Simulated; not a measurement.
# S4Ga2Ag2, PBE: a self-consistent calculation at fixed positions

Program: an electronic-structure code (development build), plane waves with its own PAW datasets. The cell is strained, with displaced atoms. It was generated, and needn't be a real material.

## Input

Lengths are in Å, energies in eV and positions fractional. Keys for the starting density, mixing and convergence are left out.

```yaml
crystal:
  lattice:
    - [4.01409, 3.996777, -0.050325]
    - [4.023653, -4.00636, -0.031673]
    - [3.91887, 0.006732, -4.851485]
  atoms:
    - { symbol: S, position: [0.014416, 0.65069, 0.772107] }
    - { symbol: S, position: [0.669239, 0.96182, 0.337701] }
    - { symbol: Ga, position: [0.61379, 0.405009, 0.000399] }
    - { symbol: Ga, position: [0.36547, 0.64143, 0.494937] }
    - { symbol: S, position: [0.554804, 0.246312, 0.688518] }
    - { symbol: S, position: [0.267891, 0.505884, 0.187015] }
    - { symbol: Ag, position: [0.101555, 0.917908, 0.991918] }
    - { symbol: Ag, position: [0.848917, 0.099638, 0.483393] }
kpoints:
  mp_grid: { grid: [4, 4, 4], shift: [0.0, 0.0, 0.0] }
magnetization:
  spin_polarized: false
scf:
  occupations: { method: gaussian, width: 0.0407 }
  lower_state_search: "off"
hamiltonian:
  pseudopotentials: { kind: paw }
  xc: pbe
basis:
  ecutwfc: 420
```

## Result

- Free energy: -26353.6555 eV per cell, -3294.2069 eV per atom (its zero depends on the PAW datasets)
- Energy extrapolated to zero smearing: -26353.6555 eV per cell
- Valence electrons: 88
- k-points at the start of the run: 36
- Spin: not polarised

Electrons near each atom are the smooth valence density's integral over a sphere (radii in Å: S 1.32, Ga 1.40, Ag 1.40). The spheres may overlap, only waves up to 11 Å⁻¹ are summed, and the values aren't ionic charges.

| Atom | Electrons |
|---|---|
| S 1 | 5.77 |
| S 2 | 6.08 |
| Ga 3 | 12.52 |
| Ga 4 | 12.70 |
| S 5 | 5.74 |
| S 6 | 5.58 |
| Ag 7 | 18.09 |
| Ag 8 | 18.86 |

Long-wave Fourier components of the smooth valence density, as the integral over the cell of the density times exp(-iG·r), in electrons:

| h k l | d, Å | Re | Im |
|---|---|---|---|
| 0 1 0 | 4.913 | 8.36 | 1.24 |
| 1 0 0 | 4.890 | 4.18 | 2.98 |
| 1 0 1 | 4.873 | 5.57 | -8.75 |
| 0 1 1 | 4.867 | -4.91 | 1.78 |
| 0 0 1 | 4.811 | -1.52 | -0.56 |
| 1 1 1 | 4.019 | 1.43 | -8.35 |
| 1 -1 0 | 4.002 | 2.37 | 2.45 |
| 1 1 0 | 3.100 | 41.2 | 10.9 |
| 1 -1 1 | 3.084 | 21.2 | -44.0 |
| 1 -1 -1 | 3.069 | -1.80 | -39.8 |
| 1 1 2 | 3.068 | 44.7 | -4.65 |
| 0 2 1 | 2.839 | 9.31 | 30.6 |
| 2 0 1 | 2.832 | 11.7 | -30.6 |
| 0 1 -1 | 2.806 | -3.16 | 3.52 |

This state isn't known to be the ground state.
